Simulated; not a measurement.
# Ge4S4, r2SCAN: a self-consistent calculation at fixed positions

Program: an electronic-structure code (development build), plane waves with its own PAW datasets. The cell is a known structure type with other elements put in, then strained and with its atoms displaced. It was generated, and needn't be a real material.

## Input

Lengths are in Å, energies in eV and positions fractional. Keys for the starting density, mixing and convergence are left out.

```yaml
crystal:
  lattice:
    - [4.280938, -0.000962, 0.000782]
    - [-0.000839, 3.730368, 0.00015]
    - [0.001927, 0.000422, 10.543623]
  atoms:
    - { symbol: Ge, position: [0.118599, 0.266967, 0.878054] }
    - { symbol: Ge, position: [0.418863, 0.215148, 0.367639] }
    - { symbol: Ge, position: [0.603932, 0.758435, 0.616549] }
    - { symbol: Ge, position: [0.883482, 0.743346, 0.112069] }
    - { symbol: S, position: [0.506082, 0.229362, 0.139767] }
    - { symbol: S, position: [0.99671, 0.211001, 0.648989] }
    - { symbol: S, position: [0.015739, 0.802693, 0.363172] }
    - { symbol: S, position: [0.511493, 0.704318, 0.847169] }
kpoints:
  mp_grid: { grid: [4, 5, 2], shift: [0.0, 0.0, 0.0] }
magnetization:
  spin_polarized: false
scf:
  occupations: { method: fermi_dirac }
  lower_state_search: "off"
hamiltonian:
  pseudopotentials: { kind: paw }
  xc: r2scan
basis:
  ecutwfc: 500
```

## Result

- Free energy: -20836.2801 eV per cell, -2604.5350 eV per atom (its zero depends on the PAW datasets)
- Energy extrapolated to zero smearing: -20836.2797 eV per cell
- Valence electrons: 80
- k-points at the start of the run: 22
- Spin: not polarised

Electrons near each atom are the smooth valence density's integral over a sphere (radii in Å: Ge 1.40, S 1.32). The spheres may overlap, only waves up to 11 Å⁻¹ are summed, and the values aren't ionic charges.

| Atom | Electrons |
|---|---|
| Ge 1 | 12.66 |
| Ge 2 | 12.70 |
| Ge 3 | 12.63 |
| Ge 4 | 12.57 |
| S 5 | 5.34 |
| S 6 | 5.31 |
| S 7 | 5.27 |
| S 8 | 5.33 |

Long-wave Fourier components of the smooth valence density, as the integral over the cell of the density times exp(-iG·r), in electrons:

| h k l | d, Å | Re | Im |
|---|---|---|---|
| 0 0 1 | 10.544 | 0.66 | 0.22 |
| 0 0 2 | 5.272 | -1.77 | 0.18 |
| 1 0 0 | 4.281 | -2.07 | 1.34 |
| 1 0 1 | 3.967 | 16.8 | 0.87 |
| 1 0 -1 | 3.966 | 14.7 | -2.23 |
| 0 1 0 | 3.730 | 2.74 | 0.04 |
| 0 1 1 | 3.517 | -5.17 | -3.88 |
| 0 1 -1 | 3.517 | -3.72 | 2.19 |
| 0 0 3 | 3.514 | 1.97 | -0.41 |
| 1 0 2 | 3.324 | 26.4 | 1.25 |
| 1 0 -2 | 3.323 | -23.0 | 2.41 |
| 0 1 2 | 3.045 | 27.7 | 3.23 |
| 0 1 -2 | 3.045 | -28.5 | 2.94 |
| 1 -1 0 | 2.813 | 20.6 | -1.04 |

This state isn't known to be the ground state.
